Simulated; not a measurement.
# C12Sc4Al12, a composed functional: a self-consistent calculation at fixed positions

Program: an electronic-structure code (development build), plane waves with its own PAW datasets. The cell is disordered. It was generated, and needn't be a real material.

## Input

Lengths are in Å, energies in eV and positions fractional. Keys for the starting density, mixing and convergence are left out.

```yaml
crystal:
  lattice:
    - [7.538717, -1.213415, 1.255554]
    - [-0.690119, 6.510925, 0.371572]
    - [0.721522, -0.192409, 7.60879]
  atoms:
    - { symbol: C, position: [0.813848, 0.193658, 0.581719] }
    - { symbol: C, position: [0.562882, 0.350074, 0.11517] }
    - { symbol: C, position: [0.327811, 0.638485, 0.539696] }
    - { symbol: C, position: [0.042148, 0.575139, 0.438843] }
    - { symbol: C, position: [0.961032, 0.50644, 0.207] }
    - { symbol: C, position: [0.674238, 0.813628, 0.024111] }
    - { symbol: C, position: [0.408402, 0.477458, 0.334928] }
    - { symbol: C, position: [0.659491, 0.653544, 0.825454] }
    - { symbol: C, position: [0.405038, 0.693565, 0.799056] }
    - { symbol: C, position: [0.084244, 0.848586, 0.97306] }
    - { symbol: C, position: [0.975835, 0.829301, 0.451288] }
    - { symbol: C, position: [0.153135, 0.531056, 0.993077] }
    - { symbol: Sc, position: [0.405345, 0.342127, 0.685403] }
    - { symbol: Sc, position: [0.479146, 0.033689, 0.949382] }
    - { symbol: Sc, position: [0.863612, 0.27521, 0.971571] }
    - { symbol: Sc, position: [0.134814, 0.200845, 0.177312] }
    - { symbol: Al, position: [0.478075, 0.82398, 0.282399] }
    - { symbol: Al, position: [0.479061, 0.956217, 0.596866] }
    - { symbol: Al, position: [0.043474, 0.643826, 0.750766] }
    - { symbol: Al, position: [0.677533, 0.713756, 0.540463] }
    - { symbol: Al, position: [0.841115, 0.771664, 0.203623] }
    - { symbol: Al, position: [0.751436, 0.080042, 0.334222] }
    - { symbol: Al, position: [0.66782, 0.416843, 0.349988] }
    - { symbol: Al, position: [0.178056, 0.794156, 0.206762] }
    - { symbol: Al, position: [0.415439, 0.572008, 0.058933] }
    - { symbol: Al, position: [0.337765, 0.108827, 0.398663] }
    - { symbol: Al, position: [0.115849, 0.310899, 0.52893] }
    - { symbol: Al, position: [0.037237, 0.013248, 0.752116] }
kpoints:
  mp_grid: { grid: [3, 3, 3], shift: [0.5, 0.0, 0.5] }
magnetization:
  spin_polarized: false
scf:
  occupations: { method: fermi_dirac }
  lower_state_search: "off"
hamiltonian:
  pseudopotentials: { kind: paw }
  xc: { exchange: { slater: 0.28, rpbe: 0.72 }, correlation: lyp }
basis:
  ecutwfc: 420
```

## Result

- Free energy: -17786.9507 eV per cell, -635.2482 eV per atom (its zero depends on the PAW datasets)
- Energy extrapolated to zero smearing: -17786.7309 eV per cell
- Valence electrons: 128
- k-points at the start of the run: 14
- Spin: not polarised

Electrons near each atom are the smooth valence density's integral over a sphere (radii in Å: C 1.06, Sc 1.40, Al 1.40). The spheres may overlap, only waves up to 11 Å⁻¹ are summed, and the values aren't ionic charges.

| Atom | Electrons |
|---|---|
| C 1 | 3.34 |
| C 2 | 3.53 |
| C 3 | 3.58 |
| C 4 | 3.55 |
| C 5 | 3.67 |
| C 6 | 3.62 |
| C 7 | 3.66 |
| C 8 | 3.43 |
| C 9 | 3.56 |
| C 10 | 3.59 |
| C 11 | 3.55 |
| C 12 | 3.55 |
| Sc 13 | 9.69 |
| Sc 14 | 9.63 |
| Sc 15 | 9.60 |
| Sc 16 | 9.68 |
| Al 17 | 2.79 |
| Al 18 | 2.65 |
| Al 19 | 2.14 |
| Al 20 | 2.55 |
| Al 21 | 2.69 |
| Al 22 | 2.61 |
| Al 23 | 2.67 |
| Al 24 | 2.82 |
| Al 25 | 2.83 |
| Al 26 | 2.48 |
| Al 27 | 2.58 |
| Al 28 | 2.22 |

Long-wave Fourier components of the smooth valence density, as its integral over the cell times exp(-iG·r), in electrons:

| h k l | d, Å | Re | Im |
|---|---|---|---|
| 0 0 1 | 7.357 | 13.5 | -2.76 |
| 1 0 0 | 7.213 | -3.87 | -7.30 |
| 0 1 0 | 6.325 | -6.27 | -8.64 |
| 1 0 1 | 6.034 | -0.34 | -8.80 |
| 1 -1 0 | 5.533 | -0.81 | 5.90 |
| 0 1 1 | 5.029 | 5.10 | -4.99 |
| 1 -1 1 | 4.722 | -10.7 | -0.17 |
| 0 1 -1 | 4.593 | 9.71 | -5.74 |
| 1 0 -1 | 4.568 | 1.11 | 17.7 |
| 1 1 0 | 4.235 | -1.47 | 1.93 |
| 1 -1 -1 | 4.173 | -8.81 | 3.69 |
| 1 1 1 | 4.080 | -10.5 | -7.48 |
| 1 0 2 | 3.709 | -0.50 | 6.77 |
| 0 0 2 | 3.678 | 10.2 | -2.52 |

This state isn't known to be the ground state.
